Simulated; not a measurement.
# Hg2Ni2, a composed functional +U: a self-consistent calculation at fixed positions

Program: an electronic-structure code (development build), plane waves with its own PAW datasets. The cell is a known structure type with other elements put in, at an estimated volume. It was generated, and needn't be a real material.

## Input

Lengths are in Å, energies in eV and positions fractional. Keys for the starting density, mixing and convergence are left out.

```yaml
crystal:
  lattice:
    - [1.83764, 3.182885, 0.0]
    - [-1.83764, 3.182885, 0.0]
    - [0.0, 0.0, 5.213556]
  atoms:
    - { symbol: Hg, position: [0.3333, 0.3334, 0.25] }
    - { symbol: Hg, position: [0.6666, 0.6667, 0.75] }
    - { symbol: Ni, position: [0.0, 0.0, 0.0] }
    - { symbol: Ni, position: [0.0, 0.0, 0.5] }
kpoints:
  mp_grid: { grid: [6, 6, 4], shift: [0.0, 0.0, 0.5] }
magnetization:
  spin_polarized: false
scf:
  occupations: { method: methfessel_paxton, width: 0.029 }
  lower_state_search: "off"
hamiltonian:
  pseudopotentials: { kind: paw }
  xc: { exchange: pbe, correlation: pbe }
  hubbard:
    projectors: all-electron-ortho-atomic
    sites: [{ species: Ni, l: d, u_eff: 1.64 }]
basis:
  ecutwfc: 420
```

## Result

- Free energy: -39302.9037 eV per cell, -9825.7259 eV per atom (its zero depends on the PAW datasets)
- Energy extrapolated to zero smearing: -39302.9037 eV per cell
- Valence electrons: 76
- k-points at the start of the run: 26
- Spin: not polarised

Electrons near each atom are the smooth valence density's integral over a sphere (radii in Å: Hg 1.40, Ni 1.38). The spheres may overlap, only waves up to 11 Å⁻¹ are summed, and the values aren't ionic charges.

| Atom | Electrons |
|---|---|
| Hg 1 | 18.86 |
| Hg 2 | 18.86 |
| Ni 3 | 18.07 |
| Ni 4 | 18.07 |

Eigenvalues of the Hubbard occupation matrices (for one spin):

- Ni 3 3d: 0.87 0.87 0.91 0.96 0.96
- Ni 4 3d: 0.87 0.87 0.91 0.96 0.96

Long-wave Fourier components of the smooth valence density, as its integral over the cell times exp(-iG·r), in electrons:

| h k l | d, Å | Re | Im |
|---|---|---|---|
| 0 1 0 | 3.183 | 15.0 | 0.00 |
| 1 0 0 | 3.183 | 15.0 | 0.00 |
| 1 1 0 | 3.183 | 15.0 | 0.00 |
| 0 1 1 | 2.717 | -19.7 | 0.01 |
| 0 1 -1 | 2.717 | 19.7 | -0.01 |
| 1 0 1 | 2.717 | -19.7 | -0.01 |
| 1 0 -1 | 2.717 | 19.7 | 0.01 |
| 1 1 1 | 2.717 | 19.7 | 0.00 |
| 1 1 -1 | 2.717 | -19.7 | 0.00 |
| 0 0 2 | 2.607 | 3.47 | 0.00 |
| 0 1 2 | 2.017 | 29.0 | 0.00 |
| 0 1 -2 | 2.017 | 29.0 | 0.00 |
| 1 0 2 | 2.017 | 29.0 | 0.00 |
| 1 0 -2 | 2.017 | 29.0 | 0.00 |

This state isn't known to be the ground state.
